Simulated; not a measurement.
# Ni4N2, a composed functional: a self-consistent calculation at fixed positions

Program: an electronic-structure code (development build), plane waves with its own PAW datasets. The cell is a known structure type with other elements put in, then strained and with its atoms displaced. It was generated, and needn't be a real material.

## Input

Lengths are in Å, energies in eV and positions fractional. Keys for the starting density, mixing and convergence are left out.

```yaml
crystal:
  lattice:
    - [0.074531, 3.006171, 2.983386]
    - [2.946921, -0.022912, 3.080829]
    - [2.866902, 3.023595, 0.057107]
  atoms:
    - { symbol: Ni, position: [0.628641, 0.624692, 0.620073] }
    - { symbol: Ni, position: [0.117871, 0.617031, 0.633421] }
    - { symbol: Ni, position: [0.621654, 0.620952, 0.130128] }
    - { symbol: Ni, position: [0.624075, 0.120701, 0.621107] }
    - { symbol: "N", position: [0.01726, 0.988485, 0.991066] }
    - { symbol: "N", position: [0.246768, 0.260448, 0.24213] }
kpoints:
  mp_grid: { grid: [5, 5, 5], shift: [0.0, 0.0, 0.0] }
magnetization:
  spin_polarized: false
scf:
  occupations: { method: tetrahedron }
  lower_state_search: "off"
hamiltonian:
  pseudopotentials: { kind: paw }
  xc: { exchange: { slater: 0.9, rpbe: 0.1 }, correlation: lyp }
basis:
  ecutwfc: 420
```

## Result

- Free energy: -23741.3824 eV per cell, -3956.8971 eV per atom (its zero depends on the PAW datasets)
- Valence electrons: 82
- k-points at the start of the run: 63
- Spin: not polarised

Electrons near each atom are the smooth valence density's integral over a sphere (radii in Å: Ni 1.38, N 1.02). The spheres may overlap, only waves up to 11 Å⁻¹ are summed, and the values aren't ionic charges.

| Atom | Electrons |
|---|---|
| Ni 1 | 18.99 |
| Ni 2 | 19.27 |
| Ni 3 | 19.20 |
| Ni 4 | 18.90 |
| N 5 | 4.36 |
| N 6 | 4.36 |

Long-wave Fourier components of the smooth valence density, as its integral over the cell times exp(-iG·r), in electrons:

| h k l | d, Å | Re | Im |
|---|---|---|---|
| 0 1 0 | 3.500 | -17.6 | 16.6 |
| 1 1 1 | 3.466 | -15.8 | -17.8 |
| 0 0 1 | 3.373 | -16.9 | 16.5 |
| 1 0 0 | 3.348 | -16.2 | 16.7 |
| 1 0 1 | 3.026 | 0.79 | -0.35 |
| 1 1 0 | 3.000 | -1.39 | -0.02 |
| 0 1 1 | 2.867 | -0.22 | 0.42 |
| 0 1 -1 | 2.145 | 4.35 | -0.06 |
| 1 2 1 | 2.129 | 4.36 | 0.47 |
| 2 1 1 | 2.116 | 4.33 | 0.14 |
| 1 -1 0 | 2.083 | 4.19 | -0.23 |
| 1 1 2 | 2.080 | 4.19 | 0.79 |
| 1 0 -1 | 2.020 | 4.05 | -2.73 |
| 1 2 0 | 1.837 | 15.7 | 15.2 |

This state isn't known to be the ground state.
